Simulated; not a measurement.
# GeAs, a composed functional: a self-consistent calculation at fixed positions

Program: an electronic-structure code (development build), plane waves with its own PAW datasets. The cell is a known structure type with other elements put in, at an estimated volume. It was generated, and needn't be a real material.

## Input

Lengths are in Å, energies in eV and positions fractional. Keys for the starting density, mixing and convergence are left out.

```yaml
crystal:
  lattice:
    - [0.0, 2.690378, 2.690378]
    - [2.690378, 0.0, 2.690378]
    - [2.690378, 2.690378, 0.0]
  atoms:
    - { symbol: Ge, position: [0.0, 0.0, 0.0] }
    - { symbol: As, position: [0.25, 0.25, 0.25] }
kpoints:
  mp_grid: { grid: [6, 6, 6], shift: [0.0, 0.0, 0.0] }
magnetization:
  spin_polarized: false
scf:
  occupations: { method: fermi_dirac }
  lower_state_search: "off"
hamiltonian:
  pseudopotentials: { kind: paw }
  xc: { exchange: r2scan, correlation: pbesol }
basis:
  ecutwfc: 500
```

## Result

- Free energy: -9177.2807 eV per cell, -4588.6403 eV per atom (its zero depends on the PAW datasets)
- Energy extrapolated to zero smearing: -9177.2568 eV per cell
- Valence electrons: 29
- k-points at the start of the run: 16
- Spin: not polarised

Electrons near each atom are the smooth valence density's integral over a sphere (radii in Å: Ge 1.40, As 1.40). The spheres may overlap, only waves up to 11 Å⁻¹ are summed, and the values aren't ionic charges.

| Atom | Electrons |
|---|---|
| Ge 1 | 13.45 |
| As 2 | 14.52 |

Long-wave Fourier components of the smooth valence density, as its integral over the cell times exp(-iG·r), in electrons:

| h k l | d, Å | Re | Im |
|---|---|---|---|
| 0 0 1 | 3.107 | 9.85 | -10.3 |
| 0 1 0 | 3.107 | 9.85 | -10.3 |
| 1 0 0 | 3.107 | 9.85 | -10.3 |
| 1 1 1 | 3.107 | 9.85 | 10.3 |
| 0 1 1 | 2.690 | -0.27 | 0.00 |
| 1 0 1 | 2.690 | -0.27 | 0.00 |
| 1 1 0 | 2.690 | -0.27 | 0.00 |
| 0 1 -1 | 1.902 | 13.8 | 0.00 |
| 1 0 -1 | 1.902 | 13.8 | 0.00 |
| 1 1 2 | 1.902 | 13.8 | 0.00 |
| 1 2 1 | 1.902 | 13.8 | 0.00 |
| 1 -1 0 | 1.902 | 13.8 | 0.00 |
| 2 1 1 | 1.902 | 13.8 | 0.00 |
| 0 1 2 | 1.622 | 6.02 | 5.57 |

This state isn't known to be the ground state.
